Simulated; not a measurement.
# Ba2P4, HSE06: a self-consistent calculation at fixed positions

Program: an electronic-structure code (development build), plane waves with its own PAW datasets. The cell is a known structure type with other elements put in, at an estimated volume. It was generated, and needn't be a real material.

## Input

Lengths are in Å, energies in eV and positions fractional. Keys for the starting density, mixing and convergence are left out.

```yaml
crystal:
  lattice:
    - [0.0, 3.637575, 0.0]
    - [4.997256, -1.818787, 0.0]
    - [-0.82735, 1.818787, -7.415504]
  atoms:
    - { symbol: Ba, position: [0.8452, 0.3922, 0.7018] }
    - { symbol: Ba, position: [0.1548, 0.6078, 0.2982] }
    - { symbol: P, position: [0.1665, 0.2568, 0.9688] }
    - { symbol: P, position: [0.8785, 0.7432, 0.0312] }
    - { symbol: P, position: [0.5933, 0.8021, 0.6067] }
    - { symbol: P, position: [0.3979, 0.1979, 0.3933] }
kpoints:
  mp_grid: { grid: [4, 2, 2], shift: [0, 0, 0] }
magnetization:
  spin_polarized: false
scf:
  occupations: { method: methfessel_paxton, width: 0.1113 }
hamiltonian:
  pseudopotentials: { kind: paw }
  xc: hse06
basis:
  ecutwfc: 420
```

## Result

The hybrid ran on the mesh above. Its free energy and density were then corrected to a 5×4×3 mesh, by adding the change that a PBE run showed between the two meshes.

- Free energy: -14928.3923 eV per cell, -2488.0654 eV per atom (its zero depends on the PAW datasets)
- Valence electrons: 40
- k-points at the start of the run: 12
- Spin: not polarised

Electrons near each atom are the smooth valence density's integral over a sphere (radii in Å: Ba 1.40, P 1.39). The spheres may overlap, only waves up to 11 Å⁻¹ are summed, and the values aren't ionic charges.

| Atom | Electrons |
|---|---|
| Ba 1 | 7.65 |
| Ba 2 | 7.65 |
| P 3 | 4.22 |
| P 4 | 4.22 |
| P 5 | 4.27 |
| P 6 | 4.27 |

Long-wave Fourier components of the smooth valence density, as its integral over the cell times exp(-iG·r), in electrons:

| h k l | d, Å | Re | Im |
|---|---|---|---|
| 0 0 1 | 7.415 | -3.24 | 0.00 |
| 0 1 0 | 4.966 | -8.15 | 0.00 |
| 0 1 -1 | 4.356 | -3.59 | 0.00 |
| 0 1 1 | 3.930 | 4.72 | 0.00 |
| 0 0 2 | 3.708 | -2.04 | 0.00 |
| 1 0 0 | 3.357 | 3.71 | -0.47 |
| 1 -1 1 | 3.357 | 3.73 | -0.48 |
| 1 0 1 | 3.301 | -3.42 | -0.41 |
| 1 -1 0 | 3.301 | -3.36 | -0.41 |
| 0 1 -2 | 3.143 | 2.42 | 0.00 |
| 1 0 -1 | 2.862 | 8.25 | -0.09 |
| 1 -1 2 | 2.862 | 8.28 | -0.10 |
| 0 1 2 | 2.825 | 5.47 | 0.00 |
| 1 0 2 | 2.761 | 3.40 | -0.32 |

This state isn't known to be the ground state.
